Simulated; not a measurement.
# Zn2SnCuS4, r2SCAN: a self-consistent calculation at fixed positions

Program: an electronic-structure code (development build), plane waves with its own PAW datasets. The cell is a crystal's, with a point defect. It was generated, and needn't be a real material.

## Input

Lengths are in Å, energies in eV and positions fractional. Keys for the starting density, mixing and convergence are left out.

```yaml
crystal:
  lattice:
    - [0.091775, 5.556661, -0.091225]
    - [5.327259, 0.091775, -0.047746]
    - [2.756649, 2.914271, -5.344819]
  atoms:
    - { symbol: Zn, position: [0.748598, 0.248236, 0.506269] }
    - { symbol: Zn, position: [0.24253, 0.757599, 0.500537] }
    - { symbol: Sn, position: [0.002711, 0.995665, 0.995466] }
    - { symbol: Cu, position: [0.501796, 0.504123, 0.000606] }
    - { symbol: S, position: [0.616842, 0.622265, 0.253866] }
    - { symbol: S, position: [0.38041, 0.876053, 0.739387] }
    - { symbol: S, position: [0.133017, 0.121132, 0.242413] }
    - { symbol: S, position: [0.880424, 0.362811, 0.766474] }
kpoints:
  mp_grid: { grid: [4, 4, 4], shift: [0.0, 0.5, 0.0] }
magnetization:
  spin_polarized: false
scf:
  occupations: { method: fermi_dirac, width: 0.0302 }
  lower_state_search: "off"
hamiltonian:
  pseudopotentials: { kind: paw }
  xc: r2scan
basis:
  ecutwfc: 500
```

## Result

- Free energy: -22947.5362 eV per cell, -2868.4420 eV per atom (its zero depends on the PAW datasets)
- Energy extrapolated to zero smearing: -22947.5322 eV per cell
- Valence electrons: 81
- k-points at the start of the run: 32
- Spin: not polarised

Electrons near each atom are the smooth valence density's integral over a sphere (radii in Å: Zn 1.40, Sn 1.40, Cu 1.40, S 1.32). The spheres may overlap, only waves up to 11 Å⁻¹ are summed, and the values aren't ionic charges.

| Atom | Electrons |
|---|---|
| Zn 1 | 11.40 |
| Zn 2 | 11.53 |
| Sn 3 | 12.74 |
| Cu 4 | 18.71 |
| S 5 | 5.53 |
| S 6 | 5.57 |
| S 7 | 5.53 |
| S 8 | 5.61 |

Long-wave Fourier components of the smooth valence density, as its integral over the cell times exp(-iG·r), in electrons:

| h k l | d, Å | Re | Im |
|---|---|---|---|
| 0 0 1 | 5.273 | 7.97 | 0.61 |
| 1 0 1 | 4.981 | -6.34 | 0.98 |
| 1 0 0 | 4.847 | -6.01 | -0.32 |
| 0 1 1 | 4.786 | -6.35 | 0.60 |
| 0 1 0 | 4.721 | -5.22 | 0.49 |
| 1 1 1 | 3.908 | 6.93 | -0.44 |
| 1 -1 0 | 3.780 | 6.86 | -0.70 |
| 1 1 2 | 3.195 | 40.8 | 11.0 |
| 1 -1 1 | 3.088 | 39.6 | -10.6 |
| 1 1 0 | 3.087 | 40.3 | -11.4 |
| 1 -1 -1 | 3.057 | 40.3 | 11.8 |
| 1 0 2 | 3.015 | -6.27 | 1.17 |
| 0 1 2 | 2.957 | -6.43 | 0.40 |
| 1 0 -1 | 2.926 | -5.95 | -0.24 |

This state isn't known to be the ground state.
